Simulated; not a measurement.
# Ni2P4, r2SCAN: a self-consistent calculation at fixed positions

Program: an electronic-structure code (development build), plane waves with its own PAW datasets. The cell is strained, with displaced atoms. It was generated, and needn't be a real material.

## Input

Lengths are in Å, energies in eV and positions fractional. Keys for the starting density, mixing and convergence are left out.

```yaml
crystal:
  lattice:
    - [3.187841, 2.804444, -0.007271]
    - [3.178664, -2.794039, -0.002072]
    - [-2.771161, -5.0e-06, -4.853541]
  atoms:
    - { symbol: Ni, position: [0.049861, 0.014319, 0.009804] }
    - { symbol: Ni, position: [0.521226, 0.473971, 0.496227] }
    - { symbol: P, position: [0.313463, 0.597285, 0.836394] }
    - { symbol: P, position: [0.885453, 0.155995, 0.683441] }
    - { symbol: P, position: [0.647932, 0.419876, 0.158703] }
    - { symbol: P, position: [0.101955, 0.851927, 0.350431] }
kpoints:
  mp_grid: { grid: [5, 5, 4], shift: [0.5, 0.5, 0.0] }
magnetization:
  spin_polarized: false
scf:
  occupations: { method: gaussian, width: 0.0923 }
  lower_state_search: "off"
hamiltonian:
  pseudopotentials: { kind: paw }
  xc: r2scan
basis:
  ecutwfc: 500
```

## Result

- Free energy: -14728.4687 eV per cell, -2454.7448 eV per atom (its zero depends on the PAW datasets)
- Energy extrapolated to zero smearing: -14728.4687 eV per cell
- Valence electrons: 56
- k-points at the start of the run: 51
- Spin: not polarised

Electrons near each atom are the smooth valence density's integral over a sphere (radii in Å: Ni 1.38, P 1.39). The spheres may overlap, only waves up to 11 Å⁻¹ are summed, and the values aren't ionic charges.

| Atom | Electrons |
|---|---|
| Ni 1 | 18.48 |
| Ni 2 | 18.27 |
| P 3 | 4.99 |
| P 4 | 5.14 |
| P 5 | 4.92 |
| P 6 | 4.71 |

Long-wave Fourier components of the smooth valence density, as the integral over the cell of the density times exp(-iG·r), in electrons:

| h k l | d, Å | Re | Im |
|---|---|---|---|
| 0 0 1 | 4.858 | 0.19 | -0.95 |
| 1 0 0 | 3.943 | 0.94 | -2.81 |
| 0 1 0 | 3.928 | -1.31 | -3.66 |
| 1 0 -1 | 3.779 | 25.0 | -6.54 |
| 0 1 -1 | 3.773 | 24.7 | 1.27 |
| 1 1 -1 | 3.171 | -0.23 | -4.93 |
| 1 -1 0 | 2.799 | 25.1 | -6.83 |
| 1 1 0 | 2.767 | 30.5 | -4.53 |
| 1 0 1 | 2.641 | 23.5 | -5.71 |
| 0 1 1 | 2.634 | 24.0 | 0.50 |
| 1 1 -2 | 2.557 | 24.2 | -3.81 |
| 0 1 -2 | 2.496 | 2.70 | -1.03 |
| 1 0 -2 | 2.496 | -3.08 | -0.73 |
| 0 0 2 | 2.429 | 22.3 | -0.64 |

This state isn't known to be the ground state. Spin polarisation was switched off, and a magnetic state may lie much lower.
